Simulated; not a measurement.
# NaBr6YCs2, PBE: a self-consistent calculation at fixed positions

Program: an electronic-structure code (development build), plane waves with its own PAW datasets. The cell matches entry 4344488 of the Crystallography Open Database, at 1.031 times its volume per atom.

## Input

Lengths are in Å, energies in eV and positions fractional. Keys for the starting density, mixing and convergence are left out.

```yaml
crystal:
  lattice:
    - [0.0, 5.709799, 5.709799]
    - [5.709799, 0.0, 5.709799]
    - [5.709799, 5.709799, 0.0]
  atoms:
    - { symbol: Na, position: [0.5, 0.5, 0.5] }
    - { symbol: Br, position: [0.7554, 0.2446, 0.2446] }
    - { symbol: Br, position: [0.2446, 0.7554, 0.2446] }
    - { symbol: Br, position: [0.2446, 0.7554, 0.7554] }
    - { symbol: Br, position: [0.7554, 0.2446, 0.7554] }
    - { symbol: Br, position: [0.2446, 0.2446, 0.7554] }
    - { symbol: Br, position: [0.7554, 0.7554, 0.2446] }
    - { symbol: "Y", position: [0.0, 0.0, 0.0] }
    - { symbol: Cs, position: [0.25, 0.25, 0.25] }
    - { symbol: Cs, position: [0.75, 0.75, 0.75] }
kpoints:
  mp_grid: { grid: [3, 3, 3], shift: [0.0, 0.0, 0.0] }
magnetization:
  spin_polarized: false
scf:
  occupations: { method: fermi_dirac }
  lower_state_search: "off"
hamiltonian:
  pseudopotentials: { kind: paw }
  xc: pbe
basis:
  ecutwfc: 420
```

## Result

- Free energy: -33394.3125 eV per cell, -3339.4313 eV per atom (its zero depends on the PAW datasets)
- Energy extrapolated to zero smearing: -33394.3125 eV per cell
- Valence electrons: 80
- k-points at the start of the run: 4
- Spin: not polarised

Electrons near each atom are the smooth valence density's integral over a sphere (radii in Å: Na 1.40, Br 1.40, Y 1.40, Cs 1.40). The spheres may overlap, only waves up to 11 Å⁻¹ are summed, and the values aren't ionic charges.

| Atom | Electrons |
|---|---|
| Na 1 | 8.24 |
| Br 2 | 6.12 |
| Br 3 | 6.12 |
| Br 4 | 6.12 |
| Br 5 | 6.12 |
| Br 6 | 6.12 |
| Br 7 | 6.12 |
| Y 8 | 8.78 |
| Cs 9 | 6.67 |
| Cs 10 | 6.67 |

Long-wave Fourier components of the smooth valence density, as its integral over the cell times exp(-iG·r), in electrons:

| h k l | d, Å | Re | Im |
|---|---|---|---|
| 0 0 1 | 6.593 | 1.98 | 0.00 |
| 0 1 0 | 6.593 | 1.98 | 0.00 |
| 1 0 0 | 6.593 | 1.98 | 0.00 |
| 1 1 1 | 6.593 | 1.98 | 0.00 |
| 0 1 1 | 5.710 | 14.9 | 0.00 |
| 1 0 1 | 5.710 | 14.9 | 0.00 |
| 1 1 0 | 5.710 | 14.9 | 0.00 |
| 0 1 -1 | 4.037 | 14.8 | 0.00 |
| 1 0 -1 | 4.037 | 14.8 | 0.00 |
| 1 1 2 | 4.037 | 14.8 | 0.00 |
| 1 -1 0 | 4.037 | 14.8 | 0.00 |
| 1 2 1 | 4.037 | 14.8 | 0.00 |
| 2 1 1 | 4.037 | 14.8 | 0.00 |
| 0 1 2 | 3.443 | -1.26 | 0.00 |

This state isn't known to be the ground state.
